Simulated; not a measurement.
# O2, PBE: a self-consistent calculation at fixed positions

Program: an electronic-structure code (development build), plane waves with its own PAW datasets. The system is an isolated atom, molecule or cluster in a periodic box.

## Input

Lengths are in Å, energies in eV and positions fractional. Keys for the starting density, mixing and convergence are left out.

```yaml
crystal:
  lattice:
    - [7.209655, 0.0, 0.0]
    - [0.0, 9.08012, 0.0]
    - [0.0, 0.0, 8.542724]
  atoms:
    - { symbol: O, position: [0.358268, 0.670544, 0.883707] }
    - { symbol: O, position: [0.515899, 0.787341, 0.938867] }
kpoints:
  mp_grid: { grid: [1, 1, 1], shift: [0.0, 0.0, 0.0] }
magnetization:
  spin_polarized: false
scf:
  occupations: { method: fermi_dirac }
  lower_state_search: "off"
hamiltonian:
  pseudopotentials: { kind: paw }
  xc: pbe
basis:
  ecutwfc: 420
```

## Result

- Free energy: -1126.5418 eV per cell, -563.2709 eV per atom (its zero depends on the PAW datasets)
- Energy extrapolated to zero smearing: -1126.4032 eV per cell
- Valence electrons: 12
- k-points at the start of the run: 1
- Spin: not polarised

Electrons near each atom are the smooth valence density's integral over a sphere (radii in Å: O 0.95). The spheres may overlap, only waves up to 11 Å⁻¹ are summed, and the values aren't ionic charges.

| Atom | Electrons |
|---|---|
| O 1 | 5.15 |
| O 2 | 5.15 |

Long-wave Fourier components of the smooth valence density, as its integral over the cell times exp(-iG·r), in electrons:

| h k l | d, Å | Re | Im |
|---|---|---|---|
| 0 1 0 | 9.080 | -1.42 | 10.6 |
| 0 0 1 | 8.543 | 9.55 | 5.95 |
| 1 0 0 | 7.210 | -9.12 | -3.81 |
| 0 1 1 | 6.222 | -5.99 | 7.26 |
| 0 1 -1 | 6.222 | 4.43 | 9.79 |
| 1 1 0 | 5.646 | 3.55 | -6.08 |
| 1 -1 0 | 5.646 | -2.77 | 10.3 |
| 1 0 1 | 5.510 | -4.88 | -6.86 |
| 1 0 -1 | 5.510 | -10.0 | 1.64 |
| 1 1 1 | 4.710 | 4.67 | -2.47 |
| 1 1 -1 | 4.710 | -0.24 | -7.95 |
| 1 -1 1 | 4.710 | -7.17 | 6.68 |
| 1 -1 -1 | 4.710 | 2.97 | 9.80 |
| 0 2 0 | 4.540 | -7.30 | -1.98 |

This state isn't known to be the ground state.
